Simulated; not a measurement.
# C4O8H4, r2SCAN: a self-consistent calculation at fixed positions

Program: an electronic-structure code (development build), plane waves with its own PAW datasets. The cell is strained, with displaced atoms. It was generated, and needn't be a real material.

## Input

Lengths are in Å, energies in eV and positions fractional. Keys for the starting density, mixing and convergence are left out.

```yaml
crystal:
  lattice:
    - [5.231474, 0.016681, 0.004192]
    - [0.019167, 6.050448, 0.00809]
    - [-2.337516, -0.000859, 4.919198]
  atoms:
    - { symbol: C, position: [0.179811, 0.988709, 0.013376] }
    - { symbol: C, position: [0.824669, 0.478102, 0.492144] }
    - { symbol: C, position: [0.842189, 0.030639, 0.992496] }
    - { symbol: C, position: [0.143671, 0.510243, 0.496907] }
    - { symbol: O, position: [0.162752, 0.097711, 0.80484] }
    - { symbol: O, position: [0.824806, 0.589153, 0.684627] }
    - { symbol: O, position: [0.833418, 0.887423, 0.16254] }
    - { symbol: O, position: [0.142363, 0.380371, 0.326358] }
    - { symbol: O, position: [0.305278, 0.874909, 0.183689] }
    - { symbol: O, position: [0.705122, 0.37363, 0.296759] }
    - { symbol: O, position: [0.649862, 0.110785, 0.796971] }
    - { symbol: O, position: [0.323834, 0.627119, 0.682135] }
    - { symbol: H, position: [0.411428, 0.12295, 0.816892] }
    - { symbol: H, position: [0.543272, 0.649449, 0.667741] }
    - { symbol: H, position: [0.544991, 0.880766, 0.181604] }
    - { symbol: H, position: [0.409458, 0.379205, 0.312148] }
kpoints:
  mp_grid: { grid: [4, 3, 4], shift: [0.0, 0.5, 0.5] }
magnetization:
  spin_polarized: false
scf:
  occupations: { method: cold, width: 0.1936 }
  lower_state_search: "off"
hamiltonian:
  pseudopotentials: { kind: paw }
  xc: r2scan
basis:
  ecutwfc: 500
```

## Result

- Free energy: -5608.7233 eV per cell, -350.5452 eV per atom (its zero depends on the PAW datasets)
- Energy extrapolated to zero smearing: -5608.7233 eV per cell
- Valence electrons: 68
- k-points at the start of the run: 24
- Spin: not polarised

Electrons near each atom are the smooth valence density's integral over a sphere (radii in Å: C 1.06, O 0.95, H 0.66). The spheres may overlap, only waves up to 11 Å⁻¹ are summed, and the values aren't ionic charges.

| Atom | Electrons |
|---|---|
| C 1 | 6.01 |
| C 2 | 5.95 |
| C 3 | 5.54 |
| C 4 | 5.64 |
| O 5 | 5.96 |
| O 6 | 5.98 |
| O 7 | 5.91 |
| O 8 | 6.00 |
| O 9 | 6.23 |
| O 10 | 6.09 |
| O 11 | 6.08 |
| O 12 | 6.00 |
| H 13 | 0.67 |
| H 14 | 0.66 |
| H 15 | 0.58 |
| H 16 | 0.48 |

Long-wave Fourier components of the smooth valence density, as its integral over the cell times exp(-iG·r), in electrons:

| h k l | d, Å | Re | Im |
|---|---|---|---|
| 0 1 0 | 6.050 | 0.49 | -0.60 |
| 0 0 1 | 4.921 | -0.09 | 0.40 |
| 1 0 0 | 4.727 | 6.18 | 0.23 |
| 1 0 -1 | 4.508 | -1.16 | 2.74 |
| 0 1 1 | 3.823 | 22.2 | 1.75 |
| 0 1 -1 | 3.813 | 22.9 | 0.34 |
| 1 1 0 | 3.737 | 1.18 | -3.08 |
| 1 -1 0 | 3.712 | -3.93 | -0.93 |
| 1 1 -1 | 3.622 | 6.00 | 1.66 |
| 1 -1 -1 | 3.608 | 5.24 | -1.84 |
| 0 2 0 | 3.025 | 13.2 | 0.49 |
| 1 0 1 | 2.853 | -0.09 | -2.00 |
| 1 0 -2 | 2.709 | 3.56 | -1.29 |
| 2 0 -1 | 2.611 | -1.10 | -0.51 |

This state isn't known to be the ground state.
